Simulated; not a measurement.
# Re2Li4O6, PBE: a self-consistent calculation at fixed positions

Program: an electronic-structure code (development build), plane waves with its own PAW datasets. The cell is strained, with displaced atoms. It was generated, and needn't be a real material.

## Input

Lengths are in Å, energies in eV and positions fractional. Keys for the starting density, mixing and convergence are left out.

```yaml
crystal:
  lattice:
    - [5.105356, -0.028666, -0.00414]
    - [-2.577504, 4.214833, -0.135877]
    - [-2.565059, 1.256547, 4.961956]
  atoms:
    - { symbol: Re, position: [0.979725, 0.972405, 0.008717] }
    - { symbol: Re, position: [0.470891, 0.463133, 0.478325] }
    - { symbol: Li, position: [0.307797, 0.649727, 0.929455] }
    - { symbol: Li, position: [0.75685, 0.105131, 0.457378] }
    - { symbol: Li, position: [0.240865, 0.853975, 0.529688] }
    - { symbol: Li, position: [0.644453, 0.327993, 0.004123] }
    - { symbol: O, position: [0.886057, 0.736806, 0.764506] }
    - { symbol: O, position: [0.284412, 0.360909, 0.78129] }
    - { symbol: O, position: [0.612031, 0.084764, 0.781449] }
    - { symbol: O, position: [0.791067, 0.59667, 0.285425] }
    - { symbol: O, position: [0.100398, 0.237125, 0.280498] }
    - { symbol: O, position: [0.435593, 0.872549, 0.312863] }
kpoints:
  mp_grid: { grid: [4, 5, 4], shift: [0.0, 0.0, 0.0] }
magnetization:
  spin_polarized: false
scf:
  occupations: { method: fermi_dirac }
  lower_state_search: "off"
hamiltonian:
  pseudopotentials: { kind: paw }
  xc: pbe
basis:
  ecutwfc: 420
```

## Result

- Free energy: -25960.6609 eV per cell, -2163.3884 eV per atom (its zero depends on the PAW datasets)
- Energy extrapolated to zero smearing: -25960.5617 eV per cell
- Valence electrons: 78
- k-points at the start of the run: 42
- Spin: not polarised

Electrons near each atom are the smooth valence density's integral over a sphere (radii in Å: Re 1.40, Li 1.40, O 0.95). The spheres may overlap, only waves up to 11 Å⁻¹ are summed, and the values aren't ionic charges.

| Atom | Electrons |
|---|---|
| Re 1 | 14.10 |
| Re 2 | 14.55 |
| Li 3 | 3.61 |
| Li 4 | 5.08 |
| Li 5 | 4.07 |
| Li 6 | 4.18 |
| O 7 | 5.77 |
| O 8 | 5.74 |
| O 9 | 5.76 |
| O 10 | 5.73 |
| O 11 | 5.92 |
| O 12 | 5.83 |

Long-wave Fourier components of the smooth valence density, as the integral over the cell of the density times exp(-iG·r), in electrons:

| h k l | d, Å | Re | Im |
|---|---|---|---|
| 0 0 1 | 4.998 | -1.69 | -0.94 |
| 1 -1 -1 | 4.172 | 0.44 | -0.41 |
| 1 0 0 | 4.129 | -2.36 | 0.75 |
| 0 1 0 | 4.108 | 1.39 | -0.28 |
| 1 -1 0 | 3.838 | 18.0 | -0.64 |
| 1 0 -1 | 3.814 | 17.5 | 4.69 |
| 0 1 1 | 3.564 | 14.2 | 2.26 |
| 0 1 -1 | 2.889 | 9.70 | 0.00 |
| 1 -1 -2 | 2.805 | 11.5 | -0.43 |
| 1 0 1 | 2.788 | 13.1 | 1.16 |
| 2 -1 -1 | 2.553 | 8.86 | 2.79 |
| 1 -1 1 | 2.513 | 2.91 | -0.83 |
| 1 0 -2 | 2.508 | -2.22 | 3.25 |
| 0 0 2 | 2.499 | -2.16 | 12.4 |

This state isn't known to be the ground state.
